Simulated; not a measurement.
# B2Te3, PBE: a self-consistent calculation at fixed positions

Program: an electronic-structure code (development build), plane waves with its own PAW datasets. The cell is a known structure type with other elements put in, at an estimated volume. It was generated, and needn't be a real material.

## Input

Lengths are in Å, energies in eV and positions fractional. Keys for the starting density, mixing and convergence are left out.

```yaml
crystal:
  lattice:
    - [3.771366, 0.0, 0.0]
    - [-1.885683, 3.266101, 0.0]
    - [-1.885683, 1.0887, 8.861974]
  atoms:
    - { symbol: B, position: [0.6, 0.4, 0.8] }
    - { symbol: B, position: [0.4, 0.6, 0.2] }
    - { symbol: Te, position: [0.789, 0.211, 0.367] }
    - { symbol: Te, position: [0.211, 0.789, 0.633] }
    - { symbol: Te, position: [0.0, 0.0, 0.0] }
kpoints:
  mp_grid: { grid: [6, 6, 2], shift: [0.5, 0.5, 0.5] }
magnetization:
  spin_polarized: false
scf:
  occupations: { method: fermi_dirac, width: 0.0148 }
  lower_state_search: "off"
hamiltonian:
  pseudopotentials: { kind: paw }
  xc: pbe
basis:
  ecutwfc: 420
```

## Result

- Free energy: -21246.7489 eV per cell, -4249.3498 eV per atom (its zero depends on the PAW datasets)
- Energy extrapolated to zero smearing: -21246.7486 eV per cell
- Valence electrons: 54
- k-points at the start of the run: 21
- Spin: not polarised

Electrons near each atom are the smooth valence density's integral over a sphere (radii in Å: B 1.15, Te 1.40). The spheres may overlap, only waves up to 11 Å⁻¹ are summed, and the values aren't ionic charges.

| Atom | Electrons |
|---|---|
| B 1 | 2.23 |
| B 2 | 2.23 |
| Te 3 | 13.98 |
| Te 4 | 13.98 |
| Te 5 | 13.88 |

Long-wave Fourier components of the smooth valence density, as its integral over the cell times exp(-iG·r), in electrons:

| h k l | d, Å | Re | Im |
|---|---|---|---|
| 0 0 1 | 8.862 | -3.37 | 0.00 |
| 0 0 2 | 4.431 | 6.39 | 0.00 |
| 0 1 0 | 3.242 | 12.4 | 0.00 |
| 1 0 0 | 3.242 | 12.4 | 0.00 |
| 1 -1 -1 | 3.242 | 12.4 | 0.00 |
| 0 1 1 | 3.172 | -6.63 | 0.00 |
| 1 -1 0 | 3.172 | -6.63 | 0.00 |
| 1 0 -1 | 3.172 | -6.63 | 0.00 |
| 0 0 3 | 2.954 | 22.1 | 0.00 |
| 0 1 -1 | 2.931 | 17.4 | 0.00 |
| 1 -1 -2 | 2.931 | 17.4 | 0.00 |
| 1 0 1 | 2.931 | 17.4 | 0.00 |
| 1 -1 1 | 2.783 | 27.3 | 0.00 |
| 0 1 2 | 2.783 | 27.3 | 0.00 |

This state isn't known to be the ground state.
